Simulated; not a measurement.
# NaScO2, PBE: a self-consistent calculation at fixed positions

Program: an electronic-structure code (development build), plane waves with its own PAW datasets. The cell is a known structure type with other elements put in, then strained and with its atoms displaced. It was generated, and needn't be a real material.

## Input

Lengths are in Å, energies in eV and positions fractional. Keys for the starting density, mixing and convergence are left out.

```yaml
crystal:
  lattice:
    - [1.641268, 2.798175, 0.020598]
    - [-1.644664, 2.800136, 0.002693]
    - [-1.614267, 0.956009, 5.311933]
  atoms:
    - { symbol: Na, position: [0.519706, 0.005025, 0.527353] }
    - { symbol: Sc, position: [0.982829, 0.003524, 0.001544] }
    - { symbol: O, position: [0.290381, 0.458177, 0.793013] }
    - { symbol: O, position: [0.780593, 0.505221, 0.215412] }
kpoints:
  mp_grid: { grid: [6, 7, 4], shift: [0.5, 0.0, 0.5] }
magnetization:
  spin_polarized: false
scf:
  occupations: { method: fermi_dirac, width: 0.0706 }
  lower_state_search: "off"
hamiltonian:
  pseudopotentials: { kind: paw }
  xc: pbe
basis:
  ecutwfc: 420
```

## Result

- Free energy: -4763.3346 eV per cell, -1190.8336 eV per atom (its zero depends on the PAW datasets)
- Energy extrapolated to zero smearing: -4763.3346 eV per cell
- Valence electrons: 32
- k-points at the start of the run: 84
- Spin: not polarised

Electrons near each atom are the smooth valence density's integral over a sphere (radii in Å: Na 1.40, Sc 1.40, O 0.95). The spheres may overlap, only waves up to 11 Å⁻¹ are summed, and the values aren't ionic charges.

| Atom | Electrons |
|---|---|
| Na 1 | 8.48 |
| Sc 2 | 9.87 |
| O 3 | 5.70 |
| O 4 | 5.67 |

Long-wave Fourier components of the smooth valence density, as the integral over the cell of the density times exp(-iG·r), in electrons:

| h k l | d, Å | Re | Im |
|---|---|---|---|
| 0 0 1 | 5.317 | 3.69 | 1.18 |
| 1 0 0 | 2.795 | -0.82 | 1.49 |
| 0 1 1 | 2.789 | -1.28 | 1.03 |
| 1 1 0 | 2.753 | -1.57 | 1.62 |
| 0 1 0 | 2.676 | 3.77 | -1.29 |
| 0 0 2 | 2.658 | 4.31 | -1.85 |
| 1 0 -1 | 2.657 | 3.94 | 2.58 |
| 1 1 1 | 2.648 | 3.42 | -0.49 |
| 1 0 1 | 2.324 | 17.4 | -2.99 |
| 0 1 2 | 2.305 | 17.2 | -1.91 |
| 1 1 -1 | 2.282 | 17.3 | -0.01 |
| 0 1 -1 | 2.125 | -3.57 | -1.18 |
| 1 1 2 | 2.113 | -2.81 | 3.33 |
| 1 0 -2 | 2.104 | -3.87 | -0.14 |

This state isn't known to be the ground state.
